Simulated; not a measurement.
# VRb2Cl6, r2SCAN: a self-consistent calculation at fixed positions

Program: an electronic-structure code (development build), plane waves with its own PAW datasets. The cell is a known structure type with other elements put in, at an estimated volume. It was generated, and needn't be a real material.

## Input

Lengths are in Å, energies in eV and positions fractional. Keys for the starting density, mixing and convergence are left out.

```yaml
crystal:
  lattice:
    - [0.0, 5.09135428, 5.09135428]
    - [5.09135428, 0.0, 5.09135428]
    - [5.09135428, 5.09135428, 0.0]
  symmetry: { detect: false, time_reversal: true }
  atoms:
    - { symbol: V, position: [0.0, 0.0, 0.0], spin: 1.0 }
    - { symbol: Rb, position: [0.25, 0.25, 0.25] }
    - { symbol: Rb, position: [0.75, 0.75, 0.75] }
    - { symbol: Cl, position: [0.77336987, 0.22663013, 0.22663013] }
    - { symbol: Cl, position: [0.22663013, 0.77336987, 0.77336987] }
    - { symbol: Cl, position: [0.22663013, 0.77336987, 0.22663013] }
    - { symbol: Cl, position: [0.77336987, 0.22663013, 0.77336987] }
    - { symbol: Cl, position: [0.22663013, 0.22663013, 0.77336987] }
    - { symbol: Cl, position: [0.77336987, 0.77336987, 0.22663013] }
kpoints:
  mp_grid: { grid: [3, 3, 3], shift: [0.0, 0.0, 0.0] }
magnetization:
  spin_polarized: true
scf:
  occupations: { method: gaussian, width: 0.0952 }
hamiltonian:
  pseudopotentials: { kind: paw }
  xc: r2scan
basis:
  ecutwfc: 500
```

## Result

- Free energy: -15990.9422 eV per cell, -1776.7714 eV per atom (its zero depends on the PAW datasets)
- Energy extrapolated to zero smearing: -15990.9422 eV per cell
- Valence electrons: 73
- k-points at the start of the run: 14
- Spin: collinear
- Total spin moment of the cell: about 1.0 μB

Electrons near each atom are the smooth valence density's integral over a sphere (radii in Å: V 1.40, Rb 1.40, Cl 1.28). The spheres may overlap, only waves up to 11 Å⁻¹ are summed, and the values aren't ionic charges. The spin moments are the program's own, from other spheres that don't overlap.

| Atom | Electrons | Spin moment, μB |
|---|---|---|
| V 1 | 12.32 | 0.94 |
| Rb 2 | 7.43 | 0.00 |
| Rb 3 | 7.43 | 0.00 |
| Cl 4 | 6.25 | 0.00 |
| Cl 5 | 6.25 | 0.00 |
| Cl 6 | 6.24 | -0.02 |
| Cl 7 | 6.24 | -0.02 |
| Cl 8 | 6.24 | -0.02 |
| Cl 9 | 6.24 | -0.02 |

Long-wave Fourier components of the smooth valence density, as its integral over the cell times exp(-iG·r), in electrons:

| h k l | d, Å | Re | Im |
|---|---|---|---|
| 0 0 1 | 5.879 | 16.3 | 0.00 |
| 0 1 0 | 5.879 | 16.3 | 0.00 |
| 1 0 0 | 5.879 | 16.3 | 0.00 |
| 1 1 1 | 5.879 | 16.3 | 0.00 |
| 0 1 1 | 5.091 | 9.14 | 0.00 |
| 1 0 1 | 5.091 | 9.24 | 0.00 |
| 1 1 0 | 5.091 | 9.24 | 0.00 |
| 0 1 -1 | 3.600 | 11.2 | 0.00 |
| 1 0 -1 | 3.600 | 11.2 | 0.00 |
| 1 1 2 | 3.600 | 11.2 | 0.00 |
| 1 2 1 | 3.600 | 11.2 | 0.00 |
| 1 -1 0 | 3.600 | 11.2 | 0.00 |
| 2 1 1 | 3.600 | 11.3 | 0.00 |
| 0 1 2 | 3.070 | 7.23 | 0.00 |

This state isn't known to be the ground state.
